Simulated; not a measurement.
# S8Zr4Mn2, BLYP: a self-consistent calculation at fixed positions

Program: an electronic-structure code (development build), plane waves with its own PAW datasets. The cell is a known structure type with other elements put in, then strained and with its atoms displaced. It was generated, and needn't be a real material.

## Input

Lengths are in Å, energies in eV and positions fractional. Keys for the starting density, mixing and convergence are left out.

```yaml
crystal:
  lattice:
    - [-0.019082, 5.200128, 5.093146]
    - [5.256897, -0.106191, 5.180256]
    - [5.164265, 5.194605, -0.01356]
  atoms:
    - { symbol: S, position: [0.261249, 0.238588, 0.267381] }
    - { symbol: S, position: [0.26702, 0.738239, 0.743753] }
    - { symbol: S, position: [0.266266, 0.251214, 0.719444] }
    - { symbol: S, position: [0.749408, 0.294017, 0.735655] }
    - { symbol: S, position: [0.720608, 0.257813, 0.260187] }
    - { symbol: S, position: [0.729961, 0.748984, 0.748274] }
    - { symbol: S, position: [0.248731, 0.752089, 0.251419] }
    - { symbol: S, position: [0.767803, 0.731054, 0.284276] }
    - { symbol: Zr, position: [0.501971, 0.480691, 0.506945] }
    - { symbol: Zr, position: [0.010124, 0.491889, 0.481706] }
    - { symbol: Zr, position: [0.487897, 0.499202, 0.008335] }
    - { symbol: Zr, position: [0.510771, 0.992493, 0.506379] }
    - { symbol: Mn, position: [0.104786, 0.127574, 0.122838] }
    - { symbol: Mn, position: [0.892192, 0.876393, 0.856976] }
kpoints:
  mp_grid: { grid: [3, 3, 3], shift: [0.0, 0.5, 0.0] }
magnetization:
  spin_polarized: false
scf:
  occupations: { method: cold, width: 0.0338 }
  lower_state_search: "off"
hamiltonian:
  pseudopotentials: { kind: paw }
  xc: blyp
basis:
  ecutwfc: 420
```

## Result

- Free energy: -31864.4179 eV per cell, -2276.0299 eV per atom (its zero depends on the PAW datasets)
- Energy extrapolated to zero smearing: -31864.4174 eV per cell
- Valence electrons: 126
- k-points at the start of the run: 14
- Spin: not polarised

Electrons near each atom are the smooth valence density's integral over a sphere (radii in Å: S 1.32, Zr 1.40, Mn 1.40). The spheres may overlap, only waves up to 11 Å⁻¹ are summed, and the values aren't ionic charges.

| Atom | Electrons |
|---|---|
| S 1 | 5.58 |
| S 2 | 5.60 |
| S 3 | 5.64 |
| S 4 | 5.63 |
| S 5 | 5.67 |
| S 6 | 5.57 |
| S 7 | 5.52 |
| S 8 | 5.60 |
| Zr 9 | 10.20 |
| Zr 10 | 10.33 |
| Zr 11 | 10.18 |
| Zr 12 | 10.25 |
| Mn 13 | 14.42 |
| Mn 14 | 14.31 |

Long-wave Fourier components of the smooth valence density, as its integral over the cell times exp(-iG·r), in electrons:

| h k l | d, Å | Re | Im |
|---|---|---|---|
| 0 1 0 | 6.119 | -2.64 | -1.30 |
| 1 0 0 | 5.983 | -0.53 | -0.49 |
| 0 0 1 | 5.976 | -4.87 | 0.36 |
| 1 1 1 | 5.956 | 5.37 | -1.18 |
| 1 0 1 | 5.249 | 1.50 | -3.15 |
| 0 1 1 | 5.219 | -1.64 | 2.07 |
| 1 1 0 | 5.142 | 2.73 | 1.09 |
| 1 -1 0 | 3.741 | 23.2 | -0.83 |
| 0 1 -1 | 3.709 | 23.5 | -0.41 |
| 1 2 1 | 3.689 | -23.5 | -2.84 |
| 1 1 2 | 3.662 | -23.3 | -4.21 |
| 2 1 1 | 3.639 | -22.6 | 1.99 |
| 1 0 -1 | 3.638 | 23.1 | -0.23 |
| 1 -1 1 | 3.197 | 26.4 | 2.19 |

This state isn't known to be the ground state.
